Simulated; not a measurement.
# Sr2B4Rh4, r2SCAN: a self-consistent calculation at fixed positions

Program: an electronic-structure code (development build), plane waves with its own PAW datasets. The cell is a known structure type with other elements put in, at an estimated volume. It was generated, and needn't be a real material.

## Input

Lengths are in Å, energies in eV and positions fractional. Keys for the starting density, mixing and convergence are left out.

```yaml
crystal:
  lattice:
    - [0.0, 4.652464, 2.981752]
    - [0.0, -4.652464, 2.981752]
    - [5.305016, 0.0, -2.981752]
  atoms:
    - { symbol: Sr, position: [0.0, 0.0, 0.0] }
    - { symbol: Sr, position: [0.75, 0.25, 0.5] }
    - { symbol: B, position: [0.323, 0.677, 0.0] }
    - { symbol: B, position: [0.677, 0.323, 0.0] }
    - { symbol: B, position: [0.427, 0.573, 0.5] }
    - { symbol: B, position: [0.073, 0.927, 0.5] }
    - { symbol: Rh, position: [0.3698, 0.3698, 0.7396] }
    - { symbol: Rh, position: [0.6302, 0.6302, 0.2604] }
    - { symbol: Rh, position: [0.3802, 0.8802, 0.7604] }
    - { symbol: Rh, position: [0.1198, 0.6198, 0.2396] }
kpoints:
  mp_grid: { grid: [4, 4, 4], shift: [0.5, 0.5, 0.0] }
magnetization:
  spin_polarized: false
scf:
  occupations: { method: fermi_dirac }
  lower_state_search: "off"
hamiltonian:
  pseudopotentials: { kind: paw }
  xc: r2scan
basis:
  ecutwfc: 500
```

## Result

- Free energy: -33403.9755 eV per cell, -3340.3975 eV per atom (its zero depends on the PAW datasets)
- Energy extrapolated to zero smearing: -33403.9410 eV per cell
- Valence electrons: 100
- k-points at the start of the run: 15
- Spin: not polarised

Electrons near each atom are the smooth valence density's integral over a sphere (radii in Å: Sr 1.40, B 1.15, Rh 1.40). The spheres may overlap, only waves up to 11 Å⁻¹ are summed, and the values aren't ionic charges.

| Atom | Electrons |
|---|---|
| Sr 1 | 8.13 |
| Sr 2 | 8.13 |
| B 3 | 3.03 |
| B 4 | 3.03 |
| B 5 | 3.03 |
| B 6 | 3.03 |
| Rh 7 | 16.77 |
| Rh 8 | 16.77 |
| Rh 9 | 16.77 |
| Rh 10 | 16.77 |

Long-wave Fourier components of the smooth valence density, as its integral over the cell times exp(-iG·r), in electrons:

| h k l | d, Å | Re | Im |
|---|---|---|---|
| 0 1 0 | 4.538 | -13.9 | 13.9 |
| 0 1 -1 | 4.538 | -13.9 | -13.9 |
| 1 0 0 | 4.538 | -13.9 | -13.9 |
| 1 0 -1 | 4.538 | -13.9 | 13.9 |
| 1 -1 1 | 3.498 | 3.52 | 0.00 |
| 1 -1 -1 | 3.498 | 3.52 | 0.00 |
| 0 1 1 | 2.891 | 19.4 | 19.4 |
| 0 1 -2 | 2.891 | 19.4 | -19.4 |
| 1 0 1 | 2.891 | 19.4 | -19.4 |
| 1 0 -2 | 2.891 | 19.4 | 19.4 |
| 1 -2 0 | 2.664 | -7.02 | 7.02 |
| 1 -2 1 | 2.664 | -7.02 | -7.02 |
| 2 -1 0 | 2.664 | -7.02 | 7.02 |
| 2 -1 -1 | 2.664 | -7.02 | -7.02 |

This state isn't known to be the ground state.
